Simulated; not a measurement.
# Ni2K4O4, PBE: a self-consistent calculation at fixed positions

Program: an electronic-structure code (development build), plane waves with its own PAW datasets. The cell is a known structure type with other elements put in, then strained and with its atoms displaced. It was generated, and needn't be a real material.

## Input

Lengths are in Å, energies in eV and positions fractional. Keys for the starting density, mixing and convergence are left out.

```yaml
crystal:
  lattice:
    - [3.353592, 0.014873, -0.001452]
    - [1.650057, -5.90011, 0.057922]
    - [0.004264, 0.095781, -9.501875]
  atoms:
    - { symbol: Ni, position: [0.114359, 0.758268, 0.997627] }
    - { symbol: Ni, position: [0.863176, 0.253766, 0.50665] }
    - { symbol: K, position: [0.391248, 0.212058, 0.15111] }
    - { symbol: K, position: [0.607221, 0.790615, 0.650846] }
    - { symbol: K, position: [0.131571, 0.711323, 0.335121] }
    - { symbol: K, position: [0.851614, 0.293474, 0.834435] }
    - { symbol: O, position: [0.488217, 0.036643, 0.407197] }
    - { symbol: O, position: [0.5193, 0.963303, 0.90745] }
    - { symbol: O, position: [0.276068, 0.441697, 0.591312] }
    - { symbol: O, position: [0.716249, 0.563592, 0.088085] }
kpoints:
  mp_grid: { grid: [6, 3, 2], shift: [0.0, 0.5, 0.0] }
magnetization:
  spin_polarized: false
scf:
  occupations: { method: methfessel_paxton, width: 0.0646 }
  lower_state_search: "off"
hamiltonian:
  pseudopotentials: { kind: paw }
  xc: pbe
basis:
  ecutwfc: 420
```

## Result

- Free energy: -20098.2363 eV per cell, -2009.8236 eV per atom (its zero depends on the PAW datasets)
- Energy extrapolated to zero smearing: -20098.2371 eV per cell
- Valence electrons: 96
- k-points at the start of the run: 20
- Spin: not polarised

Electrons near each atom are the smooth valence density's integral over a sphere (radii in Å: Ni 1.38, K 1.40, O 0.95). The spheres may overlap, only waves up to 11 Å⁻¹ are summed, and the values aren't ionic charges.

| Atom | Electrons |
|---|---|
| Ni 1 | 17.11 |
| Ni 2 | 17.14 |
| K 3 | 7.88 |
| K 4 | 7.89 |
| K 5 | 7.88 |
| K 6 | 7.87 |
| O 7 | 5.46 |
| O 8 | 5.47 |
| O 9 | 5.48 |
| O 10 | 5.46 |

Long-wave Fourier components of the smooth valence density, as its integral over the cell times exp(-iG·r), in electrons:

| h k l | d, Å | Re | Im |
|---|---|---|---|
| 0 0 1 | 9.501 | 0.04 | 1.09 |
| 0 1 0 | 5.907 | 0.86 | 0.19 |
| 0 1 -1 | 5.062 | -0.87 | 23.1 |
| 0 1 1 | 4.972 | 2.93 | 22.6 |
| 0 0 2 | 4.750 | 29.7 | -1.64 |
| 0 1 -2 | 3.738 | 2.49 | -12.1 |
| 0 1 2 | 3.666 | -0.80 | 12.4 |
| 1 0 0 | 3.234 | 6.88 | 1.90 |
| 1 1 0 | 3.219 | 6.50 | 1.14 |
| 0 0 3 | 3.167 | 0.39 | 2.27 |
| 1 0 1 | 3.067 | -7.09 | -10.5 |
| 1 0 -1 | 3.055 | 9.06 | -11.1 |
| 1 1 -1 | 3.053 | -8.76 | 8.98 |
| 1 1 1 | 3.044 | 7.88 | 10.5 |

This state isn't known to be the ground state.
